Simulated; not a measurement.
# S3GaInCdN, a composed functional: a self-consistent calculation at fixed positions

Program: an electronic-structure code (development build), plane waves with its own PAW datasets. The cell is a crystal's, with a point defect. It was generated, and needn't be a real material.

## Input

Lengths are in Å, energies in eV and positions fractional. Keys for the starting density, mixing and convergence are left out.

```yaml
crystal:
  lattice:
    - [3.721681, 0.054656, -0.034206]
    - [-1.813507, 3.17435, 0.072684]
    - [-0.111179, 0.208606, 12.894076]
  atoms:
    - { symbol: S, position: [0.953078, 0.009184, 0.344628] }
    - { symbol: S, position: [0.396236, 0.672967, 0.09664] }
    - { symbol: Ga, position: [0.311065, 0.646315, 0.286728] }
    - { symbol: In, position: [0.31412, 0.736619, 0.810428] }
    - { symbol: Cd, position: [0.967966, 0.979013, 0.531575] }
    - { symbol: S, position: [0.704978, 0.323279, 0.929166] }
    - { symbol: "N", position: [0.392276, 0.692196, 0.615974] }
kpoints:
  mp_grid: { grid: [6, 6, 2], shift: [0.0, 0.5, 0.0] }
magnetization:
  spin_polarized: false
scf:
  occupations: { method: fermi_dirac }
  lower_state_search: "off"
hamiltonian:
  pseudopotentials: { kind: paw }
  xc:
    exchange: { pbe: { weight: 1.0, kappa: 0.494, mu: 0.2769 } }
    correlation: lda
total_charge: -1
basis:
  ecutwfc: 420
```

## Result

- Free energy: -21014.0414 eV per cell, -3002.0059 eV per atom (its zero depends on the PAW datasets)
- Energy extrapolated to zero smearing: -21013.9882 eV per cell
- Valence electrons: 70
- k-points at the start of the run: 36
- Spin: not polarised

Electrons near each atom are the smooth valence density's integral over a sphere (radii in Å: S 1.32, Ga 1.40, In 1.40, Cd 1.40, N 1.02). The spheres may overlap, only waves up to 11 Å⁻¹ are summed, and the values aren't ionic charges.

| Atom | Electrons |
|---|---|
| S 1 | 5.71 |
| S 2 | 5.15 |
| Ga 3 | 12.44 |
| In 4 | 11.46 |
| Cd 5 | 18.87 |
| S 6 | 5.31 |
| N 7 | 4.57 |

Long-wave Fourier components of the smooth valence density, as its integral over the cell times exp(-iG·r), in electrons:

| h k l | d, Å | Re | Im |
|---|---|---|---|
| 0 0 1 | 12.887 | -14.3 | 0.89 |
| 0 0 2 | 6.443 | 1.69 | 4.81 |
| 0 0 3 | 4.296 | -9.14 | 15.8 |
| 1 0 0 | 3.259 | 4.05 | -13.7 |
| 0 0 4 | 3.222 | 7.00 | -27.4 |
| 0 1 0 | 3.199 | 6.58 | 20.3 |
| 1 -1 0 | 3.175 | 1.20 | 18.0 |
| 1 0 1 | 3.160 | -18.0 | -1.19 |
| 1 0 -1 | 3.158 | -13.5 | -1.06 |
| 0 1 1 | 3.130 | -15.5 | 1.22 |
| 1 -1 -1 | 3.107 | -23.0 | -1.22 |
| 0 1 -1 | 3.081 | -14.9 | -7.68 |
| 1 -1 1 | 3.060 | -12.5 | -6.53 |
| 1 0 2 | 2.909 | 18.0 | 12.9 |

This state isn't known to be the ground state.
